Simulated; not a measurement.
# Os4O2, PBE: a self-consistent calculation at fixed positions

Program: an electronic-structure code (development build), plane waves with its own PAW datasets. The cell is a known structure type with other elements put in, at an estimated volume. It was generated, and needn't be a real material.

## Input

Lengths are in Å, energies in eV and positions fractional. Keys for the starting density, mixing and convergence are left out.

```yaml
crystal:
  lattice:
    - [0.0, 3.245678, 3.245678]
    - [3.245678, 0.0, 3.245678]
    - [3.245678, 3.245678, 0.0]
  atoms:
    - { symbol: Os, position: [0.625, 0.625, 0.625] }
    - { symbol: Os, position: [0.125, 0.625, 0.625] }
    - { symbol: Os, position: [0.625, 0.625, 0.125] }
    - { symbol: Os, position: [0.625, 0.125, 0.625] }
    - { symbol: O, position: [0.0, 0.0, 0.0] }
    - { symbol: O, position: [0.25, 0.25, 0.25] }
kpoints:
  mp_grid: { grid: [5, 5, 5], shift: [0.0, 0.0, 0.0] }
magnetization:
  spin_polarized: false
scf:
  occupations: { method: fermi_dirac }
  lower_state_search: "off"
hamiltonian:
  pseudopotentials: { kind: paw }
  xc: pbe
basis:
  ecutwfc: 420
```

## Result

- Free energy: -46649.6502 eV per cell, -7774.9417 eV per atom (its zero depends on the PAW datasets)
- Energy extrapolated to zero smearing: -46649.5944 eV per cell
- Valence electrons: 76
- k-points at the start of the run: 10
- Spin: not polarised

Electrons near each atom are the smooth valence density's integral over a sphere (radii in Å: Os 1.40, O 0.95). The spheres may overlap, only waves up to 11 Å⁻¹ are summed, and the values aren't ionic charges.

| Atom | Electrons |
|---|---|
| Os 1 | 16.29 |
| Os 2 | 16.29 |
| Os 3 | 16.29 |
| Os 4 | 16.29 |
| O 5 | 5.41 |
| O 6 | 5.41 |

Long-wave Fourier components of the smooth valence density, as its integral over the cell times exp(-iG·r), in electrons:

| h k l | d, Å | Re | Im |
|---|---|---|---|
| 0 1 0 | 3.748 | -10.6 | 10.6 |
| 1 0 0 | 3.748 | -10.6 | 10.6 |
| 0 0 1 | 3.748 | -10.6 | 10.6 |
| 1 1 1 | 3.748 | -10.6 | -10.6 |
| 1 -1 0 | 2.295 | 7.15 | 0.00 |
| 0 1 -1 | 2.295 | 7.15 | 0.00 |
| 1 0 -1 | 2.295 | 7.15 | 0.00 |
| 1 2 1 | 2.295 | 7.15 | 0.00 |
| 2 1 1 | 2.295 | 7.15 | 0.00 |
| 1 1 2 | 2.295 | 7.15 | 0.00 |
| 1 -1 1 | 1.957 | 9.78 | -9.78 |
| 1 -1 -1 | 1.957 | 9.78 | 9.78 |
| 0 2 1 | 1.957 | 9.78 | 9.78 |
| 2 0 1 | 1.957 | 9.78 | 9.78 |

This state isn't known to be the ground state.
